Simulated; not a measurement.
# As2Cs2H4O8, r2SCAN: a self-consistent calculation at fixed positions

Program: an electronic-structure code (development build), plane waves with its own PAW datasets. The cell matches entry 1530078 of the Crystallography Open Database, at 1.048 times its volume per atom.

## Input

Lengths are in Å, energies in eV and positions fractional. Keys for the starting density, mixing and convergence are left out.

```yaml
crystal:
  lattice:
    - [0.0, 5.638961, 3.996994]
    - [0.0, -5.638961, 3.996994]
    - [5.848714, 0.0, -3.996994]
  atoms:
    - { symbol: As, position: [0.0, 0.0, 0.0] }
    - { symbol: As, position: [0.75, 0.25, 0.5] }
    - { symbol: Cs, position: [0.4877, 0.4877, 0.0] }
    - { symbol: Cs, position: [0.2377, 0.7377, 0.5] }
    - { symbol: H, position: [0.0057, 0.6463, 0.9194] }
    - { symbol: H, position: [0.7269, 0.0863, 0.0806] }
    - { symbol: H, position: [0.8363, 0.9769, 0.5806] }
    - { symbol: H, position: [0.3963, 0.2557, 0.4194] }
    - { symbol: O, position: [0.2167, 0.2729, 0.2388] }
    - { symbol: O, position: [0.0341, 0.9779, 0.7612] }
    - { symbol: O, position: [0.7279, 0.2841, 0.2612] }
    - { symbol: O, position: [0.0229, 0.4667, 0.7388] }
    - { symbol: O, position: [0.0244, 0.7852, 0.0554] }
    - { symbol: O, position: [0.7298, 0.969, 0.9446] }
    - { symbol: O, position: [0.719, 0.9798, 0.4446] }
    - { symbol: O, position: [0.5352, 0.2744, 0.5554] }
kpoints:
  mp_grid: { grid: [3, 3, 3], shift: [0.5, 0.5, 0.5] }
magnetization:
  spin_polarized: false
scf:
  occupations: { method: fermi_dirac }
  lower_state_search: "off"
hamiltonian:
  pseudopotentials: { kind: paw }
  xc: r2scan
basis:
  ecutwfc: 500
```

## Result

- Free energy: -25715.5131 eV per cell, -1607.2196 eV per atom (its zero depends on the PAW datasets)
- Energy extrapolated to zero smearing: -25715.5131 eV per cell
- Valence electrons: 100
- k-points at the start of the run: 8
- Spin: not polarised

Electrons near each atom are the smooth valence density's integral over a sphere (radii in Å: As 1.40, Cs 1.40, H 0.66, O 0.95). The spheres may overlap, only waves up to 11 Å⁻¹ are summed, and the values aren't ionic charges.

| Atom | Electrons |
|---|---|
| As 1 | 16.32 |
| As 2 | 16.32 |
| Cs 3 | 6.68 |
| Cs 4 | 6.68 |
| H 5 | 0.88 |
| H 6 | 0.88 |
| H 7 | 0.88 |
| H 8 | 0.88 |
| O 9 | 5.71 |
| O 10 | 5.71 |
| O 11 | 5.71 |
| O 12 | 5.71 |
| O 13 | 5.92 |
| O 14 | 5.92 |
| O 15 | 5.92 |
| O 16 | 5.92 |

Long-wave Fourier components of the smooth valence density, as its integral over the cell times exp(-iG·r), in electrons:

| h k l | d, Å | Re | Im |
|---|---|---|---|
| 0 1 0 | 5.696 | 16.4 | -17.3 |
| 0 1 -1 | 5.696 | 17.3 | 16.4 |
| 1 0 0 | 5.696 | 17.3 | 16.4 |
| 1 0 -1 | 5.696 | 16.4 | -17.3 |
| 1 -1 1 | 4.059 | 33.8 | 0.00 |
| 1 -1 -1 | 4.059 | 33.8 | 0.00 |
| 0 1 1 | 3.347 | 2.28 | 17.3 |
| 0 1 -2 | 3.347 | 17.3 | -2.28 |
| 1 0 1 | 3.347 | 17.3 | -2.28 |
| 1 0 -2 | 3.347 | 2.28 | 17.3 |
| 1 1 0 | 3.300 | 27.7 | 19.5 |
| 1 1 -2 | 3.300 | 27.7 | 19.5 |
| 1 -2 0 | 3.267 | 17.3 | -1.26 |
| 1 -2 1 | 3.267 | 1.26 | 17.3 |

This state isn't known to be the ground state.
